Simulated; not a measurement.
# In2N2Pr6, PBE: a self-consistent calculation at fixed positions

Program: an electronic-structure code (development build), plane waves with its own PAW datasets. The cell is a known structure type with other elements put in, at an estimated volume. It was generated, and needn't be a real material.

## Input

Lengths are in Å, energies in eV and positions fractional. Keys for the starting density, mixing and convergence are left out.

```yaml
crystal:
  lattice:
    - [4.87763267, 0.0, 4.87763267]
    - [0.0, 4.87763267, 0.0]
    - [4.87763267, 0.0, -4.87763267]
  atoms:
    - { symbol: In, position: [0.0, 0.0, 0.0], spin: 0.0 }
    - { symbol: In, position: [0.5, 0.0, 0.5], spin: 0.0 }
    - { symbol: "N", position: [0.0, 0.5, 0.5], spin: 0.0 }
    - { symbol: "N", position: [0.5, 0.5, 0.0], spin: 0.0 }
    - { symbol: Pr, position: [0.25, 0.5, 0.25], spin: 2.0 }
    - { symbol: Pr, position: [0.75, 0.5, 0.75], spin: 2.0 }
    - { symbol: Pr, position: [0.25, 0.5, 0.75], spin: 2.0 }
    - { symbol: Pr, position: [0.75, 0.5, 0.25], spin: 2.0 }
    - { symbol: Pr, position: [0.0, 0.0, 0.5], spin: 2.0 }
    - { symbol: Pr, position: [0.5, 0.0, 0.0], spin: 2.0 }
kpoints:
  mp_grid: { grid: [3, 4, 3], shift: [0.0, 0.5, 0.0] }
magnetization:
  spin_polarized: true
scf:
  occupations: { method: fermi_dirac, width: 0.0143 }
hamiltonian:
  pseudopotentials: { kind: paw }
  xc: pbe
basis:
  ecutwfc: 420
```

## Result

- Free energy: -53578.9588 eV per cell, -5357.8959 eV per atom (its zero depends on the PAW datasets)
- Energy extrapolated to zero smearing: -53578.9500 eV per cell
- Valence electrons: 114
- k-points at the start of the run: 18 (the crystal's symmetry wasn't imposed)
- Spin: collinear
- Total spin moment of the cell: about 13.2 μB

Electrons near each atom are the smooth valence density's integral over a sphere (radii in Å: In 1.40, N 1.02, Pr 1.40). The spheres may overlap, only waves up to 11 Å⁻¹ are summed, and the values aren't ionic charges. The spin moments are the program's own, from other spheres that don't overlap.

| Atom | Electrons | Spin moment, μB |
|---|---|---|
| In 1 | 11.57 | -0.07 |
| In 2 | 11.57 | -0.07 |
| N 3 | 4.89 | -0.13 |
| N 4 | 4.89 | -0.13 |
| Pr 5 | 10.57 | 1.93 |
| Pr 6 | 10.57 | 1.93 |
| Pr 7 | 10.57 | 1.93 |
| Pr 8 | 10.57 | 1.93 |
| Pr 9 | 10.57 | 1.93 |
| Pr 10 | 10.57 | 1.93 |

Long-wave Fourier components of the smooth valence density, as its integral over the cell times exp(-iG·r), in electrons:

| h k l | d, Å | Re | Im |
|---|---|---|---|
| 0 1 0 | 4.878 | -6.27 | 0.00 |
| 1 0 1 | 4.878 | -6.24 | 0.00 |
| 1 0 -1 | 4.878 | -6.23 | 0.00 |
| 0 0 2 | 3.449 | 11.3 | 0.00 |
| 1 1 1 | 3.449 | 11.3 | 0.00 |
| 1 1 -1 | 3.449 | 11.3 | 0.00 |
| 1 -1 1 | 3.449 | 11.3 | 0.00 |
| 1 -1 -1 | 3.449 | 11.3 | 0.00 |
| 2 0 0 | 3.449 | 11.3 | 0.00 |
| 0 1 2 | 2.816 | 38.2 | 0.00 |
| 0 1 -2 | 2.816 | 38.2 | 0.00 |
| 2 1 0 | 2.816 | 38.2 | 0.00 |
| 2 -1 0 | 2.816 | 38.2 | 0.00 |
| 0 2 0 | 2.439 | 41.7 | 0.00 |

A later search on this cell and these settings reached a state 2.3 meV per atom lower, so the state above isn't the ground state. An open f shell has many self-consistent states, and a run often ends in a higher one.
